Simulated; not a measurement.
# CrF6MgPr3As3, r2SCAN: a self-consistent calculation at fixed positions

Program: an electronic-structure code (development build), plane waves with its own PAW datasets. The cell is a stack of two films. It was generated, and needn't be a real material.

## Input

Lengths are in Å, energies in eV and positions fractional. Keys for the starting density, mixing and convergence are left out.

```yaml
crystal:
  lattice:
    - [4.932318, 0.004662, -0.100781]
    - [-1.277438, -4.337047, 0.107647]
    - [-0.286216, -0.253592, 12.953398]
  atoms:
    - { symbol: Cr, position: [0.804252, 0.090609, 0.205346] }
    - { symbol: F, position: [0.499675, 0.833927, 0.289615] }
    - { symbol: F, position: [0.608332, 0.28138, 0.155071] }
    - { symbol: F, position: [0.65557, 0.824892, 0.080617] }
    - { symbol: F, position: [0.130155, 0.354824, 0.116178] }
    - { symbol: F, position: [0.993944, 0.897966, 0.251879] }
    - { symbol: F, position: [0.950452, 0.351738, 0.32588] }
    - { symbol: Mg, position: [0.456689, 0.413468, 0.024708] }
    - { symbol: Pr, position: [0.20873, 0.698461, 0.490747] }
    - { symbol: Pr, position: [0.719051, 0.188848, 0.679924] }
    - { symbol: Pr, position: [0.212171, 0.691792, 0.8752] }
    - { symbol: As, position: [0.711118, 0.201351, 0.487512] }
    - { symbol: As, position: [0.207726, 0.704509, 0.681871] }
    - { symbol: As, position: [0.711411, 0.198316, 0.874861] }
kpoints:
  mp_grid: { grid: [4, 4, 2], shift: [0.5, 0.5, 0.0] }
magnetization:
  spin_polarized: false
scf:
  occupations: { method: fermi_dirac }
  lower_state_search: "off"
hamiltonian:
  pseudopotentials: { kind: paw }
  xc: r2scan
basis:
  ecutwfc: 500
```

## Result

- Free energy: -45608.5133 eV per cell, -3257.7509 eV per atom (its zero depends on the PAW datasets)
- Energy extrapolated to zero smearing: -45607.9677 eV per cell
- Valence electrons: 150
- k-points at the start of the run: 16
- Spin: not polarised

Electrons near each atom are the smooth valence density's integral over a sphere (radii in Å: Cr 1.40, F 0.96, Mg 1.40, Pr 1.40, As 1.40). The spheres may overlap, only waves up to 11 Å⁻¹ are summed, and the values aren't ionic charges.

| Atom | Electrons |
|---|---|
| Cr 1 | 16.45 |
| F 2 | 6.69 |
| F 3 | 6.94 |
| F 4 | 6.74 |
| F 5 | 6.73 |
| F 6 | 6.90 |
| F 7 | 6.70 |
| Mg 8 | 9.43 |
| Pr 9 | 10.47 |
| Pr 10 | 10.68 |
| Pr 11 | 10.62 |
| As 12 | 14.26 |
| As 13 | 14.61 |
| As 14 | 14.33 |

Long-wave Fourier components of the smooth valence density, as its integral over the cell times exp(-iG·r), in electrons:

| h k l | d, Å | Re | Im |
|---|---|---|---|
| 0 0 1 | 12.938 | 4.33 | -6.46 |
| 0 0 2 | 6.469 | -8.66 | -10.1 |
| 1 0 0 | 4.728 | -2.56 | 19.2 |
| 1 0 -1 | 4.485 | -26.7 | 7.49 |
| 1 0 1 | 4.399 | 4.46 | -0.55 |
| 0 1 0 | 4.333 | 6.12 | -15.2 |
| 0 0 3 | 4.313 | -14.6 | 7.75 |
| 0 1 1 | 4.157 | -13.5 | -17.5 |
| 0 1 -1 | 4.062 | 4.05 | 2.39 |
| 1 0 -2 | 3.873 | -14.2 | -6.80 |
| 1 -1 0 | 3.768 | -53.6 | 24.3 |
| 1 0 2 | 3.764 | -17.1 | -0.99 |
| 1 -1 -1 | 3.675 | 11.0 | 28.7 |
| 0 1 2 | 3.666 | -15.7 | -6.90 |

This state isn't known to be the ground state.
